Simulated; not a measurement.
# Ge6Mn6Sc, a composed functional: a self-consistent calculation at fixed positions

Program: an electronic-structure code (development build), plane waves with its own PAW datasets. The cell is disordered. It was generated, and needn't be a real material.

## Input

Lengths are in Å, energies in eV and positions fractional. Keys for the starting density, mixing and convergence are left out.

```yaml
crystal:
  lattice:
    - [6.939431, -0.880576, 0.709912]
    - [1.221277, 5.215181, -0.691902]
    - [-0.595736, -0.95007, 5.498169]
  atoms:
    - { symbol: Ge, position: [0.806529, 0.848076, 0.717819] }
    - { symbol: Ge, position: [0.328559, 0.738839, 0.351637] }
    - { symbol: Mn, position: [0.971151, 0.012819, 0.110017] }
    - { symbol: Mn, position: [0.334573, 0.25662, 0.763091] }
    - { symbol: Mn, position: [0.825736, 0.489855, 0.31545] }
    - { symbol: Mn, position: [0.538044, 0.569617, 0.627326] }
    - { symbol: Mn, position: [0.375955, 0.925955, 0.009133] }
    - { symbol: Mn, position: [0.211058, 0.321577, 0.35488] }
    - { symbol: Sc, position: [0.63406, 0.03954, 0.386717] }
    - { symbol: Ge, position: [0.135006, 0.709036, 0.722744] }
    - { symbol: Ge, position: [0.09485, 0.558253, 0.067101] }
    - { symbol: Ge, position: [0.627012, 0.220576, 0.994352] }
    - { symbol: Ge, position: [0.045353, 0.038775, 0.545169] }
kpoints:
  mp_grid: { grid: [3, 4, 4], shift: [0.0, 0.0, 0.0] }
magnetization:
  spin_polarized: false
scf:
  occupations: { method: fermi_dirac, width: 0.0364 }
  lower_state_search: "off"
hamiltonian:
  pseudopotentials: { kind: paw }
  xc: { exchange: rpbe, correlation: lyp }
basis:
  ecutwfc: 420
```

## Result

- Free energy: -51360.0537 eV per cell, -3950.7734 eV per atom (its zero depends on the PAW datasets)
- Energy extrapolated to zero smearing: -51360.0081 eV per cell
- Valence electrons: 185
- k-points at the start of the run: 26
- Spin: not polarised

Electrons near each atom are the smooth valence density's integral over a sphere (radii in Å: Ge 1.40, Mn 1.40, Sc 1.40). The spheres may overlap, only waves up to 11 Å⁻¹ are summed, and the values aren't ionic charges.

| Atom | Electrons |
|---|---|
| Ge 1 | 13.53 |
| Ge 2 | 13.40 |
| Mn 3 | 14.78 |
| Mn 4 | 14.64 |
| Mn 5 | 14.57 |
| Mn 6 | 14.52 |
| Mn 7 | 14.70 |
| Mn 8 | 14.80 |
| Sc 9 | 9.74 |
| Ge 10 | 13.61 |
| Ge 11 | 13.41 |
| Ge 12 | 13.19 |
| Ge 13 | 13.40 |

Long-wave Fourier components of the smooth valence density, as its integral over the cell times exp(-iG·r), in electrons:

| h k l | d, Å | Re | Im |
|---|---|---|---|
| 1 0 0 | 6.996 | 7.38 | -20.4 |
| 0 0 1 | 5.324 | -5.08 | -2.01 |
| 0 1 0 | 5.104 | 7.83 | 5.52 |
| 0 1 -1 | 4.453 | 23.0 | -11.9 |
| 1 0 1 | 4.333 | 1.65 | -12.5 |
| 1 1 0 | 4.333 | 6.97 | 14.0 |
| 1 0 -1 | 4.146 | -2.14 | 10.7 |
| 1 -1 0 | 3.942 | 1.75 | -2.46 |
| 1 1 -1 | 3.841 | 16.7 | 12.3 |
| 1 -1 1 | 3.677 | -18.8 | 15.7 |
| 2 0 0 | 3.498 | -4.67 | -3.78 |
| 0 1 1 | 3.212 | 1.54 | -1.11 |
| 2 1 0 | 3.029 | 1.85 | 16.0 |
| 1 1 1 | 3.024 | -23.2 | 15.6 |

This state isn't known to be the ground state.
